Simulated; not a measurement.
# Cl5Ga2, a composed functional: a self-consistent calculation at fixed positions

Program: an electronic-structure code (development build), plane waves with its own PAW datasets. The cell is a crystal's, with a point defect. It was generated, and needn't be a real material.

## Input

Lengths are in Å, energies in eV and positions fractional. Keys for the starting density, mixing and convergence are left out.

```yaml
crystal:
  lattice:
    - [0.011627, 6.882656, -0.009764]
    - [5.976557, -3.431195, 0.005595]
    - [-1.858507, 3.446327, -5.753253]
  atoms:
    - { symbol: Cl, position: [0.722716, 0.019384, 0.049854] }
    - { symbol: Cl, position: [0.257953, 0.996681, 0.019817] }
    - { symbol: Cl, position: [0.289394, 0.167747, 0.553004] }
    - { symbol: Cl, position: [0.190962, 0.554416, 0.176973] }
    - { symbol: Cl, position: [0.852706, 0.465522, 0.785516] }
    - { symbol: Ga, position: [0.312857, 0.856336, 0.202068] }
    - { symbol: Ga, position: [0.634805, 0.087136, 0.751114] }
kpoints:
  mp_grid: { grid: [3, 3, 3], shift: [0.5, 0.0, 0.5] }
magnetization:
  spin_polarized: false
scf:
  occupations: { method: fermi_dirac }
  lower_state_search: "off"
hamiltonian:
  pseudopotentials: { kind: paw }
  xc: { exchange: { slater: 0.72, rpw86: 0.28 }, correlation: lyp }
total_charge: 2
basis:
  ecutwfc: 420
```

## Result

- Free energy: -12660.3110 eV per cell, -1808.6159 eV per atom (its zero depends on the PAW datasets)
- Energy extrapolated to zero smearing: -12660.1893 eV per cell
- Valence electrons: 59
- k-points at the start of the run: 14
- Spin: not polarised

Electrons near each atom are the smooth valence density's integral over a sphere (radii in Å: Cl 1.28, Ga 1.40). The spheres may overlap, only waves up to 11 Å⁻¹ are summed, and the values aren't ionic charges.

| Atom | Electrons |
|---|---|
| Cl 1 | 5.95 |
| Cl 2 | 6.11 |
| Cl 3 | 5.89 |
| Cl 4 | 6.47 |
| Cl 5 | 5.89 |
| Ga 6 | 13.04 |
| Ga 7 | 11.54 |

Long-wave Fourier components of the smooth valence density, as its integral over the cell times exp(-iG·r), in electrons:

| h k l | d, Å | Re | Im |
|---|---|---|---|
| 0 0 1 | 5.748 | 13.0 | 0.15 |
| 0 1 0 | 5.690 | 19.4 | -1.85 |
| 1 0 0 | 5.621 | -8.92 | -8.40 |
| 1 -1 1 | 5.615 | -8.23 | 4.35 |
| 1 0 1 | 4.942 | -23.4 | -1.25 |
| 1 -1 0 | 4.921 | -26.4 | -3.17 |
| 0 1 -1 | 4.863 | -11.2 | 6.06 |
| 0 1 1 | 3.535 | 21.0 | 6.72 |
| 1 -1 2 | 3.478 | 23.7 | 1.64 |
| 1 0 -1 | 3.473 | 20.1 | 1.77 |
| 1 1 0 | 3.455 | -2.79 | 0.17 |
| 1 -2 1 | 3.445 | -0.98 | -0.04 |
| 2 -1 1 | 3.441 | 22.1 | 6.10 |
| 1 0 2 | 3.005 | -4.55 | -1.02 |

This state isn't known to be the ground state.
